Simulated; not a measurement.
# KCdO6N3, a composed functional: a self-consistent calculation at fixed positions

Program: an electronic-structure code (development build), plane waves with its own PAW datasets. The cell is a crystal's, with a point defect. It was generated, and needn't be a real material.

## Input

Lengths are in Å, energies in eV and positions fractional. Keys for the starting density, mixing and convergence are left out.

```yaml
crystal:
  lattice:
    - [5.179527, 0.063461, 0.110829]
    - [0.063461, 5.39288, -0.082244]
    - [0.110829, -0.082244, 5.272736]
  atoms:
    - { symbol: K, position: [0.008026, 0.007534, 0.979292] }
    - { symbol: Cd, position: [0.494838, 0.498927, 0.503284] }
    - { symbol: O, position: [0.9839, 0.489793, 0.507697] }
    - { symbol: "N", position: [0.490615, 0.989144, 0.505564] }
    - { symbol: "N", position: [0.501872, 0.502658, 0.996618] }
    - { symbol: O, position: [0.005312, 0.237756, 0.500243] }
    - { symbol: O, position: [0.011232, 0.747976, 0.495541] }
    - { symbol: "N", position: [0.490494, 0.997038, 0.238831] }
    - { symbol: O, position: [0.504828, 0.011048, 0.757115] }
    - { symbol: O, position: [0.240347, 0.50861, 0.997324] }
    - { symbol: O, position: [0.759393, 0.496221, 0.989411] }
kpoints:
  mp_grid: { grid: [4, 4, 4], shift: [0.5, 0.0, 0.0] }
magnetization:
  spin_polarized: false
scf:
  occupations: { method: fermi_dirac, width: 0.0956 }
  lower_state_search: "off"
hamiltonian:
  pseudopotentials: { kind: paw }
  xc: { exchange: slater, correlation: pbe }
basis:
  ecutwfc: 420
```

## Result

- Free energy: -13902.2993 eV per cell, -1263.8454 eV per atom (its zero depends on the PAW datasets)
- Energy extrapolated to zero smearing: -13902.1077 eV per cell
- Valence electrons: 80
- k-points at the start of the run: 32
- Spin: not polarised

Electrons near each atom are the smooth valence density's integral over a sphere (radii in Å: K 1.40, Cd 1.40, O 0.95, N 1.02). The spheres may overlap, only waves up to 11 Å⁻¹ are summed, and the values aren't ionic charges.

| Atom | Electrons |
|---|---|
| K 1 | 7.82 |
| Cd 2 | 18.54 |
| O 3 | 5.86 |
| N 4 | 5.19 |
| N 5 | 5.34 |
| O 6 | 5.60 |
| O 7 | 5.51 |
| N 8 | 4.63 |
| O 9 | 5.64 |
| O 10 | 5.59 |
| O 11 | 5.62 |

Long-wave Fourier components of the smooth valence density, as its integral over the cell times exp(-iG·r), in electrons:

| h k l | d, Å | Re | Im |
|---|---|---|---|
| 0 1 0 | 5.390 | -16.1 | -0.53 |
| 0 0 1 | 5.267 | -15.0 | 3.10 |
| 1 0 0 | 5.175 | -11.3 | -1.23 |
| 0 1 -1 | 3.828 | 8.69 | -0.88 |
| 1 1 0 | 3.780 | 8.39 | -1.22 |
| 1 0 1 | 3.773 | 6.27 | -0.23 |
| 0 1 1 | 3.709 | 9.74 | 0.92 |
| 1 -1 0 | 3.687 | 7.05 | -0.20 |
| 1 0 -1 | 3.615 | 7.27 | 1.08 |
| 1 -1 1 | 3.098 | 0.59 | -0.58 |
| 1 1 1 | 3.085 | 0.47 | -0.31 |
| 1 1 -1 | 3.058 | 0.91 | 0.50 |
| 1 -1 -1 | 2.949 | 0.21 | 0.27 |
| 0 2 0 | 2.695 | 32.7 | -0.88 |

This state isn't known to be the ground state.
